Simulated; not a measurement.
# Y3Ga3Sn3, a composed functional: a self-consistent calculation at fixed positions

Program: an electronic-structure code (development build), plane waves with its own PAW datasets. The cell is a known structure type with other elements put in, at an estimated volume. It was generated, and needn't be a real material.

## Input

Lengths are in Å, energies in eV and positions fractional. Keys for the starting density, mixing and convergence are left out.

```yaml
crystal:
  lattice:
    - [3.818845, 6.614432, 0.0]
    - [-3.818845, 6.614432, 0.0]
    - [0.0, 0.0, 4.644776]
  atoms:
    - { symbol: "Y", position: [0.57308, 0.42692, 0.5] }
    - { symbol: "Y", position: [0.42692, 0.0, 0.5] }
    - { symbol: "Y", position: [0.0, 0.57308, 0.5] }
    - { symbol: Ga, position: [0.3333, 0.3334, 0.0] }
    - { symbol: Ga, position: [0.6667, 0.6666, 0.0] }
    - { symbol: Ga, position: [0.0, 0.0, 0.5] }
    - { symbol: Sn, position: [0.2443, 0.7557, 0.0] }
    - { symbol: Sn, position: [0.7557, 0.0, 0.0] }
    - { symbol: Sn, position: [0.0, 0.2443, 0.0] }
kpoints:
  mp_grid: { grid: [2, 2, 2], shift: [0, 0, 0] }
magnetization:
  spin_polarized: false
scf:
  occupations: { method: fermi_dirac, width: 0.0198 }
hamiltonian:
  pseudopotentials: { kind: paw }
  xc:
    exchange: pbe
    correlation: pbe
    exx: [{ coeff: 0.151, omega: 1.081 }, { coeff: 0.132 }]
basis:
  ecutwfc: 420
```

## Result

The hybrid ran on the mesh above. Its free energy and density were then corrected to a 3×3×4 mesh, by adding the change that a PBE run showed between the two meshes.

- Free energy: -40982.1321 eV per cell, -4553.5702 eV per atom (its zero depends on the PAW datasets)
- Valence electrons: 114
- k-points at the start of the run: 6
- Spin: not polarised

Electrons near each atom are the smooth valence density's integral over a sphere (radii in Å: Y 1.40, Ga 1.40, Sn 1.40). The spheres may overlap, only waves up to 11 Å⁻¹ are summed, and the values aren't ionic charges.

| Atom | Electrons |
|---|---|
| Y 1 | 8.72 |
| Y 2 | 8.72 |
| Y 3 | 8.72 |
| Ga 4 | 11.94 |
| Ga 5 | 11.94 |
| Ga 6 | 11.91 |
| Sn 7 | 12.23 |
| Sn 8 | 12.23 |
| Sn 9 | 12.23 |

Long-wave Fourier components of the smooth valence density, as its integral over the cell times exp(-iG·r), in electrons:

| h k l | d, Å | Re | Im |
|---|---|---|---|
| 0 1 0 | 6.614 | 5.89 | 0.00 |
| 1 0 0 | 6.614 | 5.91 | 0.00 |
| 1 1 0 | 6.614 | 5.91 | 0.00 |
| 0 0 1 | 4.645 | 20.8 | 0.00 |
| 1 2 0 | 3.819 | 13.9 | 7.76 |
| 1 -1 0 | 3.819 | 13.9 | 7.76 |
| 2 1 0 | 3.819 | 13.9 | -7.76 |
| 0 1 1 | 3.801 | -4.77 | 0.00 |
| 0 1 -1 | 3.801 | -4.77 | 0.00 |
| 1 0 1 | 3.801 | -4.77 | 0.00 |
| 1 0 -1 | 3.801 | -4.77 | 0.00 |
| 1 1 1 | 3.801 | -4.77 | 0.00 |
| 1 1 -1 | 3.801 | -4.77 | 0.00 |
| 0 2 0 | 3.307 | 3.84 | 0.00 |

This state isn't known to be the ground state.
